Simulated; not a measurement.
# OHg, r2SCAN: a self-consistent calculation at fixed positions

Program: an electronic-structure code (development build), plane waves with its own PAW datasets. The cell is a known structure type with other elements put in, at an estimated volume. It was generated, and needn't be a real material.

## Input

Lengths are in Å, energies in eV and positions fractional. Keys for the starting density, mixing and convergence are left out.

```yaml
crystal:
  lattice:
    - [1.545512, 2.676903, 0.0]
    - [-1.545512, 2.676903, 0.0]
    - [0.0, -1.784602, 3.749614]
  atoms:
    - { symbol: O, position: [0.5, 0.5, 0.5] }
    - { symbol: Hg, position: [0.0, 0.0, 0.0] }
kpoints:
  mp_grid: { grid: [7, 7, 5], shift: [0.0, 0.0, 0.5] }
magnetization:
  spin_polarized: false
scf:
  occupations: { method: fermi_dirac, width: 0.022 }
  lower_state_search: "off"
hamiltonian:
  pseudopotentials: { kind: paw }
  xc: r2scan
basis:
  ecutwfc: 500
```

## Result

- Free energy: -14393.3713 eV per cell, -7196.6857 eV per atom (its zero depends on the PAW datasets)
- Energy extrapolated to zero smearing: -14393.3707 eV per cell
- Valence electrons: 26
- k-points at the start of the run: 72
- Spin: not polarised

Electrons near each atom are the smooth valence density's integral over a sphere (radii in Å: O 0.95, Hg 1.40). The spheres may overlap, only waves up to 11 Å⁻¹ are summed, and the values aren't ionic charges.

| Atom | Electrons |
|---|---|
| O 1 | 5.41 |
| Hg 2 | 18.36 |

Long-wave Fourier components of the smooth valence density, as the integral over the cell of the density times exp(-iG·r), in electrons:

| h k l | d, Å | Re | Im |
|---|---|---|---|
| 0 0 1 | 3.750 | 9.43 | 0.00 |
| 1 1 -1 | 2.604 | 7.02 | 0.00 |
| 0 1 0 | 2.604 | 7.02 | 0.00 |
| 1 0 0 | 2.604 | 7.02 | 0.00 |
| 0 1 -1 | 2.417 | 13.8 | 0.00 |
| 1 1 0 | 2.417 | 13.8 | 0.00 |
| 1 0 -1 | 2.417 | 13.8 | 0.00 |
| 0 1 1 | 1.939 | 10.3 | 0.00 |
| 1 1 -2 | 1.939 | 10.3 | 0.00 |
| 1 0 1 | 1.939 | 10.3 | 0.00 |
| 0 0 2 | 1.875 | 9.82 | 0.00 |
| 0 1 -2 | 1.722 | 3.75 | 0.00 |
| 1 1 1 | 1.722 | 3.75 | 0.00 |
| 1 0 -2 | 1.722 | 3.75 | 0.00 |

This state isn't known to be the ground state.
